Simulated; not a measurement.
# Tm2In2Al, a composed functional +U: a self-consistent calculation at fixed positions

Program: an electronic-structure code (development build), plane waves with its own PAW datasets. The cell is a known structure type with other elements put in, at an estimated volume. It was generated, and needn't be a real material.

## Input

Lengths are in Å, energies in eV and positions fractional. Keys for the starting density, mixing and convergence are left out.

```yaml
crystal:
  lattice:
    - [0.0, 0.0, 4.307685]
    - [4.570428, -3.101555, 2.153843]
    - [4.570428, 3.101555, -2.153843]
  atoms:
    - { symbol: Tm, position: [0.5, 0.71287, 0.71287] }
    - { symbol: Tm, position: [0.5, 0.28713, 0.28713] }
    - { symbol: In, position: [0.7899, 0.7101, 0.2899] }
    - { symbol: In, position: [0.2101, 0.2899, 0.7101] }
    - { symbol: Al, position: [0.0, 0.0, 0.0] }
kpoints:
  mp_grid: { grid: [5, 4, 4], shift: [0.0, 0.5, 0.5] }
magnetization:
  spin_polarized: false
scf:
  occupations: { method: fermi_dirac }
hamiltonian:
  pseudopotentials: { kind: paw }
  xc: { exchange: r2scan, correlation: pbesol }
  hubbard:
    projectors: all-electron-ortho-atomic
    sites: [{ species: Tm, l: f, u_eff: 5.3 }]
basis:
  ecutwfc: 500
```

## Result

- Free energy: -37649.1423 eV per cell, -7529.8285 eV per atom (its zero depends on the PAW datasets)
- Energy extrapolated to zero smearing: -37648.9934 eV per cell
- Valence electrons: 75
- k-points at the start of the run: 26
- Spin: not polarised

Electrons near each atom are the smooth valence density's integral over a sphere (radii in Å: Tm 1.40, In 1.40, Al 1.40). The spheres may overlap, only waves up to 11 Å⁻¹ are summed, and the values aren't ionic charges.

| Atom | Electrons |
|---|---|
| Tm 1 | 20.77 |
| Tm 2 | 20.77 |
| In 3 | 11.78 |
| In 4 | 11.78 |
| Al 5 | 1.97 |

Eigenvalues of the Hubbard occupation matrices (for one spin):

- Tm 1 4f: 0.26 1.00 1.00 1.00 1.00 1.00 1.00
- Tm 2 4f: 0.26 1.00 1.00 1.00 1.00 1.00 1.00

Long-wave Fourier components of the smooth valence density, as its integral over the cell times exp(-iG·r), in electrons:

| h k l | d, Å | Re | Im |
|---|---|---|---|
| 0 0 1 | 5.133 | -12.5 | 0.00 |
| 0 1 0 | 5.133 | -12.5 | 0.00 |
| 0 1 1 | 4.570 | -12.3 | 0.00 |
| 1 0 -1 | 3.897 | -9.13 | 0.00 |
| 1 1 0 | 3.897 | -9.13 | 0.00 |
| 1 0 0 | 3.538 | -28.9 | 0.00 |
| 1 1 -1 | 3.538 | -28.9 | 0.00 |
| 0 1 -1 | 3.102 | 18.7 | 0.00 |
| 1 0 -2 | 2.798 | 30.8 | 0.00 |
| 1 1 1 | 2.798 | 30.8 | 0.00 |
| 1 2 0 | 2.798 | 30.8 | 0.00 |
| 1 -1 -1 | 2.798 | 30.8 | 0.00 |
| 0 1 2 | 2.735 | 16.0 | 0.00 |
| 0 2 1 | 2.735 | 16.0 | 0.00 |

This state isn't known to be the ground state.
